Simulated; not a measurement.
# Co2RbO5PNa7, r2SCAN: a self-consistent calculation at fixed positions

Program: an electronic-structure code (development build), plane waves with its own PAW datasets. The cell is a crystal's, with a point defect. It was generated, and needn't be a real material.

## Input

Lengths are in Å, energies in eV and positions fractional. Keys for the starting density, mixing and convergence are left out.

```yaml
crystal:
  lattice:
    - [0.013189, 4.44576, 0.041995]
    - [5.504783, -2.206534, -0.019828]
    - [0.195411, -0.102273, -10.936864]
  atoms:
    - { symbol: Co, position: [0.577802, 0.165439, 0.768399] }
    - { symbol: Co, position: [0.422028, 0.821653, 0.239874] }
    - { symbol: Rb, position: [0.974154, 0.006949, 0.99416] }
    - { symbol: O, position: [0.675809, 0.355243, 0.601621] }
    - { symbol: O, position: [0.309274, 0.653544, 0.395721] }
    - { symbol: O, position: [0.311169, 0.635812, 0.098681] }
    - { symbol: P, position: [0.703394, 0.378007, 0.898171] }
    - { symbol: Na, position: [0.265968, 0.53586, 0.895238] }
    - { symbol: Na, position: [0.751915, 0.457138, 0.099832] }
    - { symbol: Na, position: [0.498045, 0.00574, 0.509023] }
    - { symbol: Na, position: [0.871273, 0.705621, 0.72632] }
    - { symbol: Na, position: [0.138984, 0.300811, 0.279948] }
    - { symbol: O, position: [0.389963, 0.820263, 0.735554] }
    - { symbol: O, position: [0.586999, 0.168081, 0.267946] }
    - { symbol: Na, position: [0.241569, 0.465657, 0.586303] }
    - { symbol: Na, position: [0.754041, 0.527908, 0.412091] }
kpoints:
  mp_grid: { grid: [4, 3, 2], shift: [0.0, 0.0, 0.0] }
magnetization:
  spin_polarized: false
scf:
  occupations: { method: fermi_dirac }
  lower_state_search: "off"
hamiltonian:
  pseudopotentials: { kind: paw }
  xc: r2scan
basis:
  ecutwfc: 500
```

## Result

- Free energy: -27563.2178 eV per cell, -1722.7011 eV per atom (its zero depends on the PAW datasets)
- Energy extrapolated to zero smearing: -27563.0086 eV per cell
- Valence electrons: 141
- k-points at the start of the run: 14
- Spin: not polarised

Electrons near each atom are the smooth valence density's integral over a sphere (radii in Å: Co 1.39, Rb 1.40, O 0.95, P 1.39, Na 1.40). The spheres may overlap, only waves up to 11 Å⁻¹ are summed, and the values aren't ionic charges.

| Atom | Electrons |
|---|---|
| Co 1 | 17.12 |
| Co 2 | 16.88 |
| Rb 3 | 7.51 |
| O 4 | 5.61 |
| O 5 | 5.63 |
| O 6 | 5.59 |
| P 7 | 5.41 |
| Na 8 | 8.71 |
| Na 9 | 8.59 |
| Na 10 | 8.39 |
| Na 11 | 8.51 |
| Na 12 | 8.39 |
| O 13 | 5.60 |
| O 14 | 5.59 |
| Na 15 | 8.42 |
| Na 16 | 8.43 |

Long-wave Fourier components of the smooth valence density, as its integral over the cell times exp(-iG·r), in electrons:

| h k l | d, Å | Re | Im |
|---|---|---|---|
| 0 0 1 | 10.935 | -3.28 | 0.25 |
| 0 1 0 | 5.510 | -14.8 | 1.37 |
| 0 0 2 | 5.468 | -23.8 | 0.69 |
| 0 1 1 | 4.956 | 12.0 | 2.90 |
| 0 1 -1 | 4.886 | -9.02 | -0.91 |
| 1 0 0 | 4.131 | -33.1 | -2.19 |
| 1 -1 0 | 4.114 | -37.1 | 3.04 |
| 0 1 2 | 3.916 | -12.5 | 0.13 |
| 1 -1 -1 | 3.881 | -9.43 | 2.54 |
| 1 0 -1 | 3.879 | 21.6 | -0.41 |
| 1 0 1 | 3.851 | -1.65 | 0.73 |
| 0 1 -2 | 3.847 | -17.4 | -2.91 |
| 1 -1 1 | 3.820 | 23.6 | 3.63 |
| 0 0 3 | 3.645 | -1.78 | -0.64 |

This state isn't known to be the ground state.
